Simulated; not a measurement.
# La2Ni2Mg10, a composed functional: a self-consistent calculation at fixed positions

Program: an electronic-structure code (development build), plane waves with its own PAW datasets. The cell is a known structure type with other elements put in, at an estimated volume. It was generated, and needn't be a real material.

## Input

Lengths are in Å, energies in eV and positions fractional. Keys for the starting density, mixing and convergence are left out.

```yaml
crystal:
  lattice:
    - [4.51010576, 0.0, 0.0]
    - [2.25505238, -5.02500353, 0.0]
    - [0.0, 0.0, -13.87834739]
  atoms:
    - { symbol: La, position: [0.60948, 0.78104, 0.75] }
    - { symbol: La, position: [0.39052, 0.21896, 0.25] }
    - { symbol: Ni, position: [0.3254, 0.3492, 0.75] }
    - { symbol: Ni, position: [0.6746, 0.6508, 0.25] }
    - { symbol: Mg, position: [0.9031, 0.1938, 0.8586] }
    - { symbol: Mg, position: [0.0969, 0.8062, 0.3586] }
    - { symbol: Mg, position: [0.0969, 0.8062, 0.1414] }
    - { symbol: Mg, position: [0.9031, 0.1938, 0.6414] }
    - { symbol: Mg, position: [0.2067, 0.5866, 0.92338] }
    - { symbol: Mg, position: [0.7933, 0.4134, 0.42338] }
    - { symbol: Mg, position: [0.7933, 0.4134, 0.07662] }
    - { symbol: Mg, position: [0.2067, 0.5866, 0.57662] }
    - { symbol: Mg, position: [0.5, 0.0, 0.0] }
    - { symbol: Mg, position: [0.5, 0.0, 0.5] }
kpoints:
  mp_grid: { grid: [5, 4, 2], shift: [0.5, 0.5, 0.5] }
magnetization:
  spin_polarized: false
scf:
  occupations: { method: fermi_dirac }
  lower_state_search: "off"
hamiltonian:
  pseudopotentials: { kind: paw }
  xc: { exchange: pbe, correlation: lda }
basis:
  ecutwfc: 420
```

## Result

- Free energy: -43733.3838 eV per cell, -3123.8131 eV per atom (its zero depends on the PAW datasets)
- Energy extrapolated to zero smearing: -43733.2551 eV per cell
- Valence electrons: 158
- k-points at the start of the run: 10
- Spin: not polarised

Electrons near each atom are the smooth valence density's integral over a sphere (radii in Å: La 1.40, Ni 1.38, Mg 1.40). The spheres may overlap, only waves up to 11 Å⁻¹ are summed, and the values aren't ionic charges.

| Atom | Electrons |
|---|---|
| La 1 | 8.29 |
| La 2 | 8.29 |
| Ni 3 | 17.54 |
| Ni 4 | 17.54 |
| Mg 5 | 8.98 |
| Mg 6 | 8.98 |
| Mg 7 | 8.98 |
| Mg 8 | 8.98 |
| Mg 9 | 8.96 |
| Mg 10 | 8.96 |
| Mg 11 | 8.96 |
| Mg 12 | 8.96 |
| Mg 13 | 8.91 |
| Mg 14 | 8.91 |

Long-wave Fourier components of the smooth valence density, as its integral over the cell times exp(-iG·r), in electrons:

| h k l | d, Å | Re | Im |
|---|---|---|---|
| 0 0 2 | 6.939 | -20.1 | 0.00 |
| 0 1 0 | 5.025 | -16.5 | 0.00 |
| 0 1 1 | 4.725 | 28.7 | 0.00 |
| 0 1 -1 | 4.725 | -28.7 | 0.00 |
| 1 0 0 | 4.115 | -4.51 | 0.00 |
| 1 1 0 | 4.115 | -4.51 | 0.00 |
| 0 1 2 | 4.070 | 13.7 | 0.00 |
| 0 1 -2 | 4.070 | 13.7 | 0.00 |
| 1 0 1 | 3.945 | 19.8 | 0.00 |
| 1 0 -1 | 3.945 | -19.8 | 0.00 |
| 1 1 1 | 3.945 | -19.8 | 0.00 |
| 1 1 -1 | 3.945 | 19.8 | 0.00 |
| 1 0 2 | 3.539 | 5.64 | 0.00 |
| 1 0 -2 | 3.539 | 5.64 | 0.00 |

This state isn't known to be the ground state.
